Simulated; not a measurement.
# C8Pt4Rb8, PBE: a self-consistent calculation at fixed positions

Program: an electronic-structure code (development build), plane waves with its own PAW datasets. The cell is disordered. It was generated, and needn't be a real material.

## Input

Lengths are in Å, energies in eV and positions fractional. Keys for the starting density, mixing and convergence are left out.

```yaml
crystal:
  lattice:
    - [9.212259, -0.36175, 1.222523]
    - [-1.199282, 7.094987, 0.309432]
    - [-1.559015, -1.598836, 8.005097]
  atoms:
    - { symbol: C, position: [0.823095, 0.28836, 0.178822] }
    - { symbol: C, position: [0.166391, 0.775404, 0.366011] }
    - { symbol: C, position: [0.622444, 0.461065, 0.568021] }
    - { symbol: C, position: [0.46411, 0.384168, 0.907692] }
    - { symbol: C, position: [0.945486, 0.976626, 0.87361] }
    - { symbol: C, position: [0.769023, 0.186179, 0.579504] }
    - { symbol: C, position: [0.884977, 0.196708, 0.790493] }
    - { symbol: C, position: [0.974805, 0.914672, 0.64084] }
    - { symbol: Pt, position: [0.352845, 0.0402, 0.460568] }
    - { symbol: Pt, position: [0.687666, 0.34581, 0.807194] }
    - { symbol: Pt, position: [0.295888, 0.626607, 0.542471] }
    - { symbol: Pt, position: [0.170108, 0.996746, 0.020076] }
    - { symbol: Rb, position: [0.186145, 0.265209, 0.726662] }
    - { symbol: Rb, position: [0.988069, 0.05145, 0.331474] }
    - { symbol: Rb, position: [0.717742, 0.745409, 0.021491] }
    - { symbol: Rb, position: [0.448566, 0.964094, 0.821101] }
    - { symbol: Rb, position: [0.056318, 0.552685, 0.064661] }
    - { symbol: Rb, position: [0.921553, 0.532986, 0.480677] }
    - { symbol: Rb, position: [0.619373, 0.813369, 0.445879] }
    - { symbol: Rb, position: [0.375518, 0.370034, 0.229234] }
kpoints:
  mp_grid: { grid: [2, 3, 3], shift: [0.5, 0.0, 0.5] }
magnetization:
  spin_polarized: false
scf:
  occupations: { method: fermi_dirac }
  lower_state_search: "off"
hamiltonian:
  pseudopotentials: { kind: paw }
  xc: pbe
basis:
  ecutwfc: 420
```

## Result

- Free energy: -78200.9852 eV per cell, -3910.0493 eV per atom (its zero depends on the PAW datasets)
- Energy extrapolated to zero smearing: -78200.6437 eV per cell
- Valence electrons: 176
- k-points at the start of the run: 9
- Spin: not polarised

Electrons near each atom are the smooth valence density's integral over a sphere (radii in Å: C 1.06, Pt 1.40, Rb 1.40). The spheres may overlap, only waves up to 11 Å⁻¹ are summed, and the values aren't ionic charges.

| Atom | Electrons |
|---|---|
| C 1 | 3.07 |
| C 2 | 3.20 |
| C 3 | 3.09 |
| C 4 | 3.16 |
| C 5 | 3.25 |
| C 6 | 3.20 |
| C 7 | 3.25 |
| C 8 | 3.13 |
| Pt 9 | 16.73 |
| Pt 10 | 16.75 |
| Pt 11 | 16.76 |
| Pt 12 | 16.79 |
| Rb 13 | 7.54 |
| Rb 14 | 7.52 |
| Rb 15 | 7.48 |
| Rb 16 | 7.51 |
| Rb 17 | 7.49 |
| Rb 18 | 7.53 |
| Rb 19 | 7.51 |
| Rb 20 | 7.50 |

Long-wave Fourier components of the smooth valence density, as its integral over the cell times exp(-iG·r), in electrons:

| h k l | d, Å | Re | Im |
|---|---|---|---|
| 1 0 0 | 9.090 | -0.59 | -19.9 |
| 0 0 1 | 8.229 | -14.1 | 14.8 |
| 0 1 0 | 7.000 | 11.2 | -8.70 |
| 1 0 -1 | 6.348 | 28.3 | 22.2 |
| 1 -1 0 | 6.195 | -4.18 | -21.5 |
| 1 0 1 | 5.880 | 0.75 | 3.23 |
| 0 1 -1 | 5.711 | -9.33 | -5.58 |
| 1 -1 1 | 5.105 | 20.1 | -25.7 |
| 1 1 0 | 5.066 | 16.6 | -17.7 |
| 0 1 1 | 5.020 | 19.0 | -16.8 |
| 1 -1 -1 | 4.807 | 15.3 | -5.98 |
| 1 1 -1 | 4.604 | 0.09 | -17.5 |
| 2 0 0 | 4.545 | -22.1 | 3.32 |
| 2 -1 0 | 4.229 | 2.14 | -0.09 |

This state isn't known to be the ground state.
